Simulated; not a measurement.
# N8C4Pb4, PBE: a self-consistent calculation at fixed positions

Program: an electronic-structure code (development build), plane waves with its own PAW datasets. The cell is strained, with displaced atoms. It was generated, and needn't be a real material.

## Input

Lengths are in Å, energies in eV and positions fractional. Keys for the starting density, mixing and convergence are left out.

```yaml
crystal:
  lattice:
    - [5.648015, -0.023385, 0.051833]
    - [-0.049406, 11.540592, -0.109897]
    - [0.036095, -0.036223, 4.010529]
  atoms:
    - { symbol: "N", position: [0.427951, 0.144218, 0.476016] }
    - { symbol: "N", position: [0.571693, 0.853901, 0.984629] }
    - { symbol: "N", position: [0.068823, 0.642128, 0.970806] }
    - { symbol: "N", position: [0.927728, 0.356445, 0.465211] }
    - { symbol: C, position: [0.617816, 0.099087, 0.45743] }
    - { symbol: C, position: [0.386385, 0.898075, 0.960518] }
    - { symbol: C, position: [0.880127, 0.603891, 0.955494] }
    - { symbol: C, position: [0.117539, 0.398698, 0.472203] }
    - { symbol: Pb, position: [0.114297, 0.137135, 0.989915] }
    - { symbol: Pb, position: [0.894421, 0.866847, 0.503642] }
    - { symbol: Pb, position: [0.392441, 0.637381, 0.504971] }
    - { symbol: Pb, position: [0.604002, 0.369352, 0.999422] }
    - { symbol: "N", position: [0.823669, 0.060483, 0.445528] }
    - { symbol: "N", position: [0.171221, 0.941343, 0.948645] }
    - { symbol: "N", position: [0.667059, 0.558351, 0.952449] }
    - { symbol: "N", position: [0.321421, 0.440253, 0.455432] }
kpoints:
  mp_grid: { grid: [3, 2, 5], shift: [0.5, 0.5, 0.0] }
magnetization:
  spin_polarized: false
scf:
  occupations: { method: fermi_dirac }
  lower_state_search: "off"
hamiltonian:
  pseudopotentials: { kind: paw }
  xc: pbe
basis:
  ecutwfc: 420
```

## Result

- Free energy: -51698.4396 eV per cell, -3231.1525 eV per atom (its zero depends on the PAW datasets)
- Energy extrapolated to zero smearing: -51698.4396 eV per cell
- Valence electrons: 112
- k-points at the start of the run: 15
- Spin: not polarised

Electrons near each atom are the smooth valence density's integral over a sphere (radii in Å: N 1.02, C 1.06, Pb 1.40). The spheres may overlap, only waves up to 11 Å⁻¹ are summed, and the values aren't ionic charges.

| Atom | Electrons |
|---|---|
| N 1 | 5.31 |
| N 2 | 5.36 |
| N 3 | 5.41 |
| N 4 | 5.36 |
| C 5 | 5.29 |
| C 6 | 5.15 |
| C 7 | 5.27 |
| C 8 | 5.39 |
| Pb 9 | 11.85 |
| Pb 10 | 11.86 |
| Pb 11 | 11.85 |
| Pb 12 | 11.89 |
| N 13 | 5.29 |
| N 14 | 5.16 |
| N 15 | 5.20 |
| N 16 | 5.31 |

Long-wave Fourier components of the smooth valence density, as its integral over the cell times exp(-iG·r), in electrons:

| h k l | d, Å | Re | Im |
|---|---|---|---|
| 0 1 0 | 11.539 | -0.21 | 0.14 |
| 0 2 0 | 5.769 | 7.40 | 0.14 |
| 1 0 0 | 5.647 | -0.48 | -0.57 |
| 1 -1 0 | 5.089 | 13.2 | 0.02 |
| 1 1 0 | 5.056 | 12.0 | -0.20 |
| 1 -2 0 | 4.052 | 13.5 | 0.40 |
| 1 2 0 | 4.019 | -13.7 | 1.01 |
| 0 0 1 | 4.010 | -0.05 | 0.98 |
| 0 3 0 | 3.846 | -0.25 | -0.64 |
| 0 1 -1 | 3.809 | 4.77 | -2.88 |
| 0 1 1 | 3.766 | -5.61 | -3.12 |
| 0 2 -1 | 3.321 | -0.61 | -0.02 |
| 1 0 1 | 3.297 | 0.35 | 0.40 |
| 0 2 1 | 3.264 | 0.91 | -0.07 |

This state isn't known to be the ground state.
